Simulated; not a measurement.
# Be5Pd, a composed functional: a self-consistent calculation at fixed positions

Program: an electronic-structure code (development build), plane waves with its own PAW datasets. The cell is a known structure type with other elements put in, then strained and with its atoms displaced. It was generated, and needn't be a real material.

## Input

Lengths are in Å, energies in eV and positions fractional. Keys for the starting density, mixing and convergence are left out.

```yaml
crystal:
  lattice:
    - [0.060183, 3.025041, 2.923598]
    - [2.925192, 0.042593, 2.941188]
    - [2.897895, 3.015334, 0.069889]
  atoms:
    - { symbol: Be, position: [0.621064, 0.638046, 0.635323] }
    - { symbol: Be, position: [0.1195, 0.621697, 0.624827] }
    - { symbol: Be, position: [0.629449, 0.620433, 0.124317] }
    - { symbol: Be, position: [0.623146, 0.133578, 0.623328] }
    - { symbol: Pd, position: [0.00339, 0.99393, 0.993744] }
    - { symbol: Be, position: [0.257219, 0.252947, 0.250314] }
kpoints:
  mp_grid: { grid: [5, 5, 5], shift: [0.0, 0.5, 0.0] }
magnetization:
  spin_polarized: false
scf:
  occupations: { method: fermi_dirac }
  lower_state_search: "off"
hamiltonian:
  pseudopotentials: { kind: paw }
  xc: { exchange: rpw86, correlation: none }
basis:
  ecutwfc: 420
```

## Result

- Free energy: -7406.5992 eV per cell, -1234.4332 eV per atom (its zero depends on the PAW datasets)
- Energy extrapolated to zero smearing: -7406.5850 eV per cell
- Valence electrons: 28
- k-points at the start of the run: 63
- Spin: not polarised

Electrons near each atom are the smooth valence density's integral over a sphere (radii in Å: Be 1.31, Pd 1.40). The spheres may overlap, only waves up to 11 Å⁻¹ are summed, and the values aren't ionic charges.

| Atom | Electrons |
|---|---|
| Be 1 | 2.74 |
| Be 2 | 2.73 |
| Be 3 | 2.72 |
| Be 4 | 2.70 |
| Pd 5 | 17.75 |
| Be 6 | 2.13 |

Long-wave Fourier components of the smooth valence density, as its integral over the cell times exp(-iG·r), in electrons:

| h k l | d, Å | Re | Im |
|---|---|---|---|
| 1 1 1 | 3.444 | 11.7 | 0.15 |
| 0 1 0 | 3.379 | 11.4 | 0.92 |
| 1 0 0 | 3.349 | 11.3 | 0.19 |
| 0 0 1 | 3.334 | 11.4 | 0.97 |
| 1 0 1 | 2.998 | 11.0 | 0.25 |
| 1 1 0 | 2.896 | 10.7 | 0.23 |
| 0 1 1 | 2.880 | 10.6 | 0.90 |
| 2 1 1 | 2.102 | 8.06 | 0.26 |
| 1 1 2 | 2.088 | 7.95 | 0.78 |
| 1 2 1 | 2.074 | 7.86 | 0.79 |
| 1 -1 0 | 2.066 | 7.84 | -0.47 |
| 0 1 -1 | 2.065 | 7.85 | 0.00 |
| 1 0 -1 | 2.012 | 7.51 | -0.44 |
| 2 1 2 | 1.815 | 6.18 | 0.48 |

This state isn't known to be the ground state.
